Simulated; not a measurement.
# In4Au2Ca2, r2SCAN: a self-consistent calculation at fixed positions

Program: an electronic-structure code (development build), plane waves with its own PAW datasets. The cell is strained, with displaced atoms. It was generated, and needn't be a real material.

## Input

Lengths are in Å, energies in eV and positions fractional. Keys for the starting density, mixing and convergence are left out.

```yaml
crystal:
  lattice:
    - [4.491195, 0.043322, 0.008855]
    - [2.194581, -5.325164, -0.014701]
    - [-0.014741, -0.02704, -7.432389]
  atoms:
    - { symbol: In, position: [0.391667, 0.218085, 0.946305] }
    - { symbol: In, position: [0.668023, 0.677474, 0.42182] }
    - { symbol: In, position: [0.666783, 0.658873, 0.048809] }
    - { symbol: In, position: [0.411962, 0.247833, 0.529205] }
    - { symbol: Au, position: [0.737416, 0.46215, 0.720759] }
    - { symbol: Au, position: [0.188935, 0.602483, 0.218403] }
    - { symbol: Ca, position: [0.135551, 0.793033, 0.749008] }
    - { symbol: Ca, position: [0.9878, 0.156882, 0.229725] }
kpoints:
  mp_grid: { grid: [4, 4, 3], shift: [0.0, 0.0, 0.0] }
magnetization:
  spin_polarized: false
scf:
  occupations: { method: methfessel_paxton, width: 0.2188 }
  lower_state_search: "off"
hamiltonian:
  pseudopotentials: { kind: paw }
  xc: r2scan
basis:
  ecutwfc: 500
```

## Result

- Free energy: -52420.7063 eV per cell, -6552.5883 eV per atom (its zero depends on the PAW datasets)
- Energy extrapolated to zero smearing: -52420.7092 eV per cell
- Valence electrons: 110
- k-points at the start of the run: 26
- Spin: not polarised

Electrons near each atom are the smooth valence density's integral over a sphere (radii in Å: In 1.40, Au 1.40, Ca 1.40). The spheres may overlap, only waves up to 11 Å⁻¹ are summed, and the values aren't ionic charges.

| Atom | Electrons |
|---|---|
| In 1 | 11.53 |
| In 2 | 11.71 |
| In 3 | 11.77 |
| In 4 | 11.54 |
| Au 5 | 18.12 |
| Au 6 | 18.12 |
| Ca 7 | 8.49 |
| Ca 8 | 8.53 |

Long-wave Fourier components of the smooth valence density, as its integral over the cell times exp(-iG·r), in electrons:

| h k l | d, Å | Re | Im |
|---|---|---|---|
| 0 0 1 | 7.432 | 1.70 | -2.93 |
| 0 1 0 | 5.346 | -30.4 | 4.36 |
| 0 1 1 | 4.355 | 12.2 | 1.94 |
| 0 1 -1 | 4.325 | -9.65 | 2.63 |
| 1 0 0 | 4.169 | -9.13 | 1.77 |
| 1 1 0 | 4.112 | -3.35 | -4.50 |
| 0 0 2 | 3.716 | -10.9 | -7.34 |
| 1 0 -1 | 3.646 | 14.4 | 3.47 |
| 1 0 1 | 3.626 | -9.24 | -13.5 |
| 1 1 -1 | 3.599 | -9.55 | -1.85 |
| 1 1 1 | 3.597 | 7.92 | 4.26 |
| 0 1 2 | 3.062 | 11.7 | -1.25 |
| 0 1 -2 | 3.041 | 10.5 | -16.4 |
| 1 -1 0 | 2.818 | 9.74 | -17.4 |

This state isn't known to be the ground state.
